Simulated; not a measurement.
# Li4Ru2Ge2O8, PBE: a self-consistent calculation at fixed positions

Program: an electronic-structure code (development build), plane waves with its own PAW datasets. The cell is a known structure type with other elements put in, then strained and with its atoms displaced. It was generated, and needn't be a real material.

## Input

Lengths are in Å, energies in eV and positions fractional. Keys for the starting density, mixing and convergence are left out.

```yaml
crystal:
  lattice:
    - [6.516357, 0.026576, 0.07226]
    - [0.022655, 5.497653, -0.019757]
    - [0.057233, -0.018357, 4.971878]
  atoms:
    - { symbol: Li, position: [0.22902, 0.311147, 0.9905] }
    - { symbol: Li, position: [0.232759, 0.669026, 0.483404] }
    - { symbol: Li, position: [0.744608, 0.329323, 0.002993] }
    - { symbol: Li, position: [0.761684, 0.680693, 0.494107] }
    - { symbol: Ru, position: [0.494876, 0.822727, 0.983459] }
    - { symbol: Ru, position: [0.988622, 0.158351, 0.509005] }
    - { symbol: Ge, position: [0.011333, 0.855796, 0.974184] }
    - { symbol: Ge, position: [0.49197, 0.167447, 0.497674] }
    - { symbol: O, position: [0.251841, 0.665687, 0.870149] }
    - { symbol: O, position: [0.289443, 0.307689, 0.395133] }
    - { symbol: O, position: [0.780651, 0.677088, 0.878243] }
    - { symbol: O, position: [0.711718, 0.319649, 0.391392] }
    - { symbol: O, position: [0.008111, 0.130783, 0.936427] }
    - { symbol: O, position: [0.507934, 0.87062, 0.447014] }
    - { symbol: O, position: [0.504347, 0.178833, 0.853386] }
    - { symbol: O, position: [0.016263, 0.826705, 0.31978] }
kpoints:
  mp_grid: { grid: [3, 4, 4], shift: [0.5, 0.5, 0.0] }
magnetization:
  spin_polarized: false
scf:
  occupations: { method: fermi_dirac }
  lower_state_search: "off"
hamiltonian:
  pseudopotentials: { kind: paw }
  xc: pbe
basis:
  ecutwfc: 420
```

## Result

- Free energy: -25702.6373 eV per cell, -1606.4148 eV per atom (its zero depends on the PAW datasets)
- Energy extrapolated to zero smearing: -25702.4633 eV per cell
- Valence electrons: 120
- k-points at the start of the run: 24
- Spin: not polarised

Electrons near each atom are the smooth valence density's integral over a sphere (radii in Å: Li 1.40, Ru 1.40, Ge 1.40, O 0.95). The spheres may overlap, only waves up to 11 Å⁻¹ are summed, and the values aren't ionic charges.

| Atom | Electrons |
|---|---|
| Li 1 | 3.77 |
| Li 2 | 3.64 |
| Li 3 | 3.58 |
| Li 4 | 3.55 |
| Ru 5 | 15.22 |
| Ru 6 | 15.07 |
| Ge 7 | 15.49 |
| Ge 8 | 15.97 |
| O 9 | 5.72 |
| O 10 | 5.86 |
| O 11 | 5.68 |
| O 12 | 5.77 |
| O 13 | 6.01 |
| O 14 | 5.80 |
| O 15 | 5.76 |
| O 16 | 5.81 |

Long-wave Fourier components of the smooth valence density, as its integral over the cell times exp(-iG·r), in electrons:

| h k l | d, Å | Re | Im |
|---|---|---|---|
| 1 0 0 | 6.515 | -1.10 | -1.45 |
| 0 1 0 | 5.497 | 25.4 | -0.84 |
| 0 0 1 | 4.971 | -0.37 | 4.25 |
| 1 1 0 | 4.219 | 4.00 | 1.69 |
| 1 -1 0 | 4.184 | 2.03 | -3.21 |
| 1 0 1 | 3.996 | 4.90 | -2.96 |
| 1 0 -1 | 3.909 | 4.93 | 0.11 |
| 0 1 -1 | 3.701 | 3.44 | 30.3 |
| 0 1 1 | 3.674 | -3.39 | 31.9 |
| 2 0 0 | 3.257 | 33.7 | 0.74 |
| 1 -1 1 | 3.233 | 0.91 | 0.45 |
| 1 1 1 | 3.231 | 5.36 | -4.54 |
| 1 1 -1 | 3.202 | 3.25 | -1.63 |
| 1 -1 -1 | 3.170 | 5.66 | 2.01 |

This state isn't known to be the ground state.
